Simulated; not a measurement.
# Te2Sc, a composed functional: a self-consistent calculation at fixed positions

Program: an electronic-structure code (development build), plane waves with its own PAW datasets. The cell is a known structure type with other elements put in, then strained and with its atoms displaced. It was generated, and needn't be a real material.

## Input

Lengths are in Å, energies in eV and positions fractional. Keys for the starting density, mixing and convergence are left out.

```yaml
crystal:
  lattice:
    - [-0.037787, 3.874069, -0.023296]
    - [3.819496, -0.037787, 0.002436]
    - [1.88785, 1.946883, -4.690838]
  atoms:
    - { symbol: Te, position: [0.344979, 0.303456, 0.317956] }
    - { symbol: Te, position: [0.705441, 0.696564, 0.597489] }
    - { symbol: Sc, position: [0.052851, 0.017875, 0.950877] }
kpoints:
  mp_grid: { grid: [5, 5, 4], shift: [0.0, 0.0, 0.5] }
magnetization:
  spin_polarized: false
scf:
  occupations: { method: gaussian, width: 0.0762 }
  lower_state_search: "off"
hamiltonian:
  pseudopotentials: { kind: paw }
  xc: { exchange: r2scan, correlation: pbe }
basis:
  ecutwfc: 500
```

## Result

- Free energy: -16130.9527 eV per cell, -5376.9842 eV per atom (its zero depends on the PAW datasets)
- Energy extrapolated to zero smearing: -16130.9500 eV per cell
- Valence electrons: 43
- k-points at the start of the run: 50
- Spin: not polarised

Electrons near each atom are the smooth valence density's integral over a sphere (radii in Å: Te 1.40, Sc 1.40). The spheres may overlap, only waves up to 11 Å⁻¹ are summed, and the values aren't ionic charges.

| Atom | Electrons |
|---|---|
| Te 1 | 14.24 |
| Te 2 | 14.24 |
| Sc 3 | 9.40 |

Long-wave Fourier components of the smooth valence density, as its integral over the cell times exp(-iG·r), in electrons:

| h k l | d, Å | Re | Im |
|---|---|---|---|
| 0 0 1 | 4.680 | -7.42 | -1.64 |
| 1 0 1 | 3.594 | -1.97 | -1.16 |
| 1 0 0 | 3.564 | -2.28 | -0.90 |
| 0 1 0 | 3.537 | -0.01 | -0.81 |
| 0 1 1 | 3.535 | -3.67 | -1.51 |
| 1 -1 0 | 2.747 | 22.7 | -3.98 |
| 1 1 1 | 2.693 | 22.4 | 1.03 |
| 1 0 2 | 2.444 | 18.7 | 6.83 |
| 0 1 -1 | 2.417 | 18.3 | -5.80 |
| 1 0 -1 | 2.416 | 17.3 | -9.04 |
| 0 1 2 | 2.415 | 17.2 | 9.98 |
| 1 -1 1 | 2.378 | -5.58 | -0.69 |
| 1 -1 -1 | 2.359 | -3.20 | 0.88 |
| 1 1 2 | 2.342 | -2.73 | -2.11 |

This state isn't known to be the ground state.
